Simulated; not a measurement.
# Se5SAl2Gd2Bi4, PBE: a self-consistent calculation at fixed positions

Program: an electronic-structure code (development build), plane waves with its own PAW datasets. The cell is a crystal's, with a point defect. It was generated, and needn't be a real material.

## Input

Lengths are in Å, energies in eV and positions fractional. Keys for the starting density, mixing and convergence are left out.

```yaml
crystal:
  lattice:
    - [7.91954, -0.284607, 0.091772]
    - [-0.146579, 4.234725, 0.003221]
    - [-2.583046, 0.105762, 10.504169]
  atoms:
    - { symbol: Se, position: [0.063721, 0.275706, 0.137938] }
    - { symbol: Se, position: [0.93935, 0.759779, 0.839449] }
    - { symbol: S, position: [0.203778, 0.243876, 0.664571] }
    - { symbol: Se, position: [0.808702, 0.746746, 0.33764] }
    - { symbol: Al, position: [0.603293, 0.251136, 0.896298] }
    - { symbol: Al, position: [0.427013, 0.73536, 0.110413] }
    - { symbol: Gd, position: [0.051409, 0.245172, 0.412401] }
    - { symbol: Gd, position: [0.944749, 0.743335, 0.579812] }
    - { symbol: Se, position: [0.703026, 0.231604, 0.608213] }
    - { symbol: Se, position: [0.323912, 0.726648, 0.42905] }
    - { symbol: Bi, position: [0.527947, 0.209665, 0.335432] }
    - { symbol: Bi, position: [0.475631, 0.715698, 0.674122] }
    - { symbol: Bi, position: [0.189093, 0.254708, 0.926848] }
    - { symbol: Bi, position: [0.814246, 0.780955, 0.06266] }
kpoints:
  mp_grid: { grid: [3, 4, 2], shift: [0.5, 0.5, 0.5] }
magnetization:
  spin_polarized: false
scf:
  occupations: { method: fermi_dirac }
  lower_state_search: "off"
hamiltonian:
  pseudopotentials: { kind: paw }
  xc: pbe
basis:
  ecutwfc: 420
```

## Result

- Free energy: -97563.6118 eV per cell, -6968.8294 eV per atom (its zero depends on the PAW datasets)
- Energy extrapolated to zero smearing: -97562.7883 eV per cell
- Valence electrons: 188
- k-points at the start of the run: 12
- Spin: not polarised

Electrons near each atom are the smooth valence density's integral over a sphere (radii in Å: Se 1.40, S 1.32, Al 1.40, Gd 1.40, Bi 1.40). The spheres may overlap, only waves up to 11 Å⁻¹ are summed, and the values aren't ionic charges.

| Atom | Electrons |
|---|---|
| Se 1 | 15.04 |
| Se 2 | 15.02 |
| S 3 | 5.36 |
| Se 4 | 15.22 |
| Al 5 | 1.75 |
| Al 6 | 1.72 |
| Gd 7 | 16.02 |
| Gd 8 | 16.08 |
| Se 9 | 15.04 |
| Se 10 | 15.10 |
| Bi 11 | 12.70 |
| Bi 12 | 12.73 |
| Bi 13 | 12.76 |
| Bi 14 | 12.78 |

Long-wave Fourier components of the smooth valence density, as its integral over the cell times exp(-iG·r), in electrons:

| h k l | d, Å | Re | Im |
|---|---|---|---|
| 0 0 1 | 10.533 | -32.0 | -3.52 |
| 1 0 0 | 7.699 | 34.2 | 10.5 |
| 1 0 -1 | 7.021 | 15.1 | -2.12 |
| 1 0 1 | 5.636 | 13.1 | -7.15 |
| 0 0 2 | 5.267 | 13.3 | 6.81 |
| 1 0 -2 | 4.896 | -1.14 | -10.1 |
| 0 1 0 | 4.227 | 0.04 | 8.95 |
| 1 0 2 | 3.949 | 28.3 | -6.05 |
| 0 1 1 | 3.926 | -12.1 | -8.34 |
| 0 1 -1 | 3.919 | 14.0 | -6.24 |
| 2 0 -1 | 3.913 | -3.45 | -10.2 |
| 2 0 0 | 3.850 | 13.0 | 9.28 |
| 1 -1 0 | 3.816 | 23.1 | 4.57 |
| 1 -1 -1 | 3.728 | 13.6 | 5.46 |

This state isn't known to be the ground state.
